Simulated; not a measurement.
# Tm2, PBE: a self-consistent calculation at fixed positions

Program: an electronic-structure code (development build), plane waves with its own PAW datasets. The cell is a known structure type with other elements put in, then strained and with its atoms displaced. It was generated, and needn't be a real material.

## Input

Lengths are in Å, energies in eV and positions fractional. Keys for the starting density, mixing and convergence are left out.

```yaml
crystal:
  lattice:
    - [1.729793, 2.951773, -0.025409]
    - [-1.705991, 2.938031, -0.028685]
    - [0.005195, -0.049532, 5.512907]
  atoms:
    - { symbol: Tm, position: [0.352518, 0.425074, 0.26357] }
    - { symbol: Tm, position: [0.751844, 0.672814, 0.828792] }
kpoints:
  mp_grid: { grid: [6, 6, 3], shift: [0.0, 0.0, 0.0] }
magnetization:
  spin_polarized: false
scf:
  occupations: { method: fermi_dirac }
  lower_state_search: "off"
hamiltonian:
  pseudopotentials: { kind: paw }
  xc: pbe
basis:
  ecutwfc: 420
```

## Result

- Free energy: -25822.4208 eV per cell, -12911.2104 eV per atom (its zero depends on the PAW datasets)
- Energy extrapolated to zero smearing: -25822.0967 eV per cell
- Valence electrons: 46
- k-points at the start of the run: 56
- Spin: not polarised

Electrons near each atom are the smooth valence density's integral over a sphere (radii in Å: Tm 1.40). The spheres may overlap, only waves up to 11 Å⁻¹ are summed, and the values aren't ionic charges.

| Atom | Electrons |
|---|---|
| Tm 1 | 21.01 |
| Tm 2 | 21.01 |

Long-wave Fourier components of the smooth valence density, as its integral over the cell times exp(-iG·r), in electrons:

| h k l | d, Å | Re | Im |
|---|---|---|---|
| 0 0 1 | 5.512 | 7.89 | -2.36 |
| 1 0 0 | 2.978 | -9.19 | 3.13 |
| 0 1 0 | 2.957 | -21.2 | 6.72 |
| 1 1 0 | 2.945 | -11.2 | 8.22 |
| 0 0 2 | 2.756 | -22.9 | 15.0 |
| 1 0 -1 | 2.628 | 25.2 | -0.95 |
| 0 1 -1 | 2.618 | 15.7 | -0.27 |
| 1 1 -1 | 2.617 | -26.4 | 9.47 |
| 1 0 1 | 2.612 | -23.4 | 16.6 |
| 0 1 1 | 2.594 | -19.8 | 13.5 |
| 1 1 1 | 2.578 | 13.6 | -18.0 |
| 1 1 -2 | 2.031 | 1.28 | -0.07 |
| 1 0 -2 | 2.030 | 15.2 | 3.93 |
| 0 1 -2 | 2.027 | 21.3 | 5.97 |

This state isn't known to be the ground state.
